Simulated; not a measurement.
# Cd2O8H4, r2SCAN: a self-consistent calculation at fixed positions

Program: an electronic-structure code (development build), plane waves with its own PAW datasets. The cell is a known structure type with other elements put in, then strained and with its atoms displaced. It was generated, and needn't be a real material.

## Input

Lengths are in Å, energies in eV and positions fractional. Keys for the starting density, mixing and convergence are left out.

```yaml
crystal:
  lattice:
    - [-0.016644, 4.796099, 0.010233]
    - [4.177469, -2.412548, -0.014278]
    - [-0.976515, 2.384104, -8.129438]
  atoms:
    - { symbol: Cd, position: [0.072069, 0.738119, 0.757822] }
    - { symbol: Cd, position: [0.913653, 0.224721, 0.242105] }
    - { symbol: O, position: [0.743809, 0.487355, 0.821424] }
    - { symbol: O, position: [0.077179, 0.986201, 0.670223] }
    - { symbol: O, position: [0.253007, 0.507019, 0.193626] }
    - { symbol: O, position: [0.945897, 0.031703, 0.321771] }
    - { symbol: O, position: [0.25976, 0.913372, 0.898893] }
    - { symbol: O, position: [0.258284, 0.606904, 0.612285] }
    - { symbol: O, position: [0.716568, 0.074518, 0.095008] }
    - { symbol: O, position: [0.738481, 0.397796, 0.382574] }
    - { symbol: H, position: [0.486784, 0.123284, 0.861009] }
    - { symbol: H, position: [0.20185, 0.389023, 0.633076] }
    - { symbol: H, position: [0.510133, 0.854527, 0.122244] }
    - { symbol: H, position: [0.762704, 0.597663, 0.36002] }
kpoints:
  mp_grid: { grid: [5, 4, 3], shift: [0.5, 0.0, 0.5] }
magnetization:
  spin_polarized: false
scf:
  occupations: { method: fermi_dirac, width: 0.0188 }
  lower_state_search: "off"
hamiltonian:
  pseudopotentials: { kind: paw }
  xc: r2scan
basis:
  ecutwfc: 500
```

## Result

- Free energy: -21085.1209 eV per cell, -1506.0801 eV per atom (its zero depends on the PAW datasets)
- Energy extrapolated to zero smearing: -21085.1169 eV per cell
- Valence electrons: 92
- k-points at the start of the run: 31
- Spin: not polarised

Electrons near each atom are the smooth valence density's integral over a sphere (radii in Å: Cd 1.40, O 0.95, H 0.66). The spheres may overlap, only waves up to 11 Å⁻¹ are summed, and the values aren't ionic charges.

| Atom | Electrons |
|---|---|
| Cd 1 | 24.84 |
| Cd 2 | 24.88 |
| O 3 | 6.28 |
| O 4 | 6.02 |
| O 5 | 6.08 |
| O 6 | 6.74 |
| O 7 | 6.25 |
| O 8 | 6.32 |
| O 9 | 6.14 |
| O 10 | 6.21 |
| H 11 | 0.81 |
| H 12 | 0.99 |
| H 13 | 0.87 |
| H 14 | 1.03 |

Long-wave Fourier components of the smooth valence density, as its integral over the cell times exp(-iG·r), in electrons:

| h k l | d, Å | Re | Im |
|---|---|---|---|
| 0 0 1 | 8.137 | 1.83 | -0.26 |
| 0 1 0 | 4.141 | 1.85 | -0.17 |
| 1 -1 1 | 4.088 | 34.5 | -2.44 |
| 1 0 0 | 4.070 | 33.0 | 0.38 |
| 0 0 2 | 4.068 | -39.1 | 0.50 |
| 1 -1 0 | 3.982 | -17.1 | 0.47 |
| 1 0 1 | 3.952 | 17.4 | 1.87 |
| 0 1 -1 | 3.877 | 42.4 | 3.27 |
| 0 1 1 | 3.529 | -29.1 | -2.60 |
| 1 -1 2 | 3.394 | 27.4 | -1.20 |
| 1 0 -1 | 3.392 | -25.0 | 0.27 |
| 1 -1 -1 | 3.219 | -42.1 | 1.89 |
| 1 0 2 | 3.196 | -38.9 | 0.13 |
| 0 1 -2 | 3.087 | 1.46 | 1.92 |

This state isn't known to be the ground state.
